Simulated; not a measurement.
# ErCu5, r2SCAN: a self-consistent calculation at fixed positions

Program: an electronic-structure code (development build), plane waves with its own PAW datasets. The cell is a known structure type with other elements put in, at an estimated volume. It was generated, and needn't be a real material.

## Input

Lengths are in Å, energies in eV and positions fractional. Keys for the starting density, mixing and convergence are left out.

```yaml
crystal:
  lattice:
    - [2.499869, 4.329898, 0.0]
    - [-2.499869, 4.329898, 0.0]
    - [0.0, 0.0, 4.039008]
  atoms:
    - { symbol: Er, position: [0.0, 0.0, 0.0] }
    - { symbol: Cu, position: [0.3333, 0.3334, 0.0] }
    - { symbol: Cu, position: [0.6666, 0.6667, 0.0] }
    - { symbol: Cu, position: [0.5, 0.5, 0.5] }
    - { symbol: Cu, position: [0.5, 0.0, 0.5] }
    - { symbol: Cu, position: [0.0, 0.5, 0.5] }
kpoints:
  mp_grid: { grid: [4, 4, 5], shift: [0.0, 0.0, 0.5] }
magnetization:
  spin_polarized: false
scf:
  occupations: { method: fermi_dirac }
  lower_state_search: standard
hamiltonian:
  pseudopotentials: { kind: paw }
  xc: r2scan
basis:
  ecutwfc: 500
```

## Result

- Free energy: -45253.8385 eV per cell, -7542.3064 eV per atom (its zero depends on the PAW datasets)
- Energy extrapolated to zero smearing: -45253.6089 eV per cell
- Valence electrons: 117
- k-points at the start of the run: 21
- Spin: not polarised

Electrons near each atom are the smooth valence density's integral over a sphere (radii in Å: Er 1.40, Cu 1.40). The spheres may overlap, only waves up to 11 Å⁻¹ are summed, and the values aren't ionic charges.

| Atom | Electrons |
|---|---|
| Er 1 | 19.99 |
| Cu 2 | 18.81 |
| Cu 3 | 18.81 |
| Cu 4 | 18.89 |
| Cu 5 | 18.89 |
| Cu 6 | 18.89 |

Long-wave Fourier components of the smooth valence density, as its integral over the cell times exp(-iG·r), in electrons:

| h k l | d, Å | Re | Im |
|---|---|---|---|
| 0 1 0 | 4.330 | -15.7 | 0.01 |
| 1 0 0 | 4.330 | -15.7 | -0.01 |
| 1 1 0 | 4.330 | -15.7 | 0.00 |
| 0 0 1 | 4.039 | 0.82 | 0.00 |
| 0 1 1 | 2.954 | 14.4 | 0.00 |
| 0 1 -1 | 2.954 | 14.4 | 0.00 |
| 1 0 1 | 2.954 | 14.4 | 0.00 |
| 1 0 -1 | 2.954 | 14.4 | 0.00 |
| 1 1 1 | 2.954 | 14.4 | 0.00 |
| 1 1 -1 | 2.954 | 14.4 | 0.00 |
| 1 -1 0 | 2.500 | 26.0 | 0.02 |
| 1 2 0 | 2.500 | 26.0 | -0.01 |
| 2 1 0 | 2.500 | 26.0 | 0.01 |
| 0 2 0 | 2.165 | 35.3 | 0.01 |

This state isn't known to be the ground state.
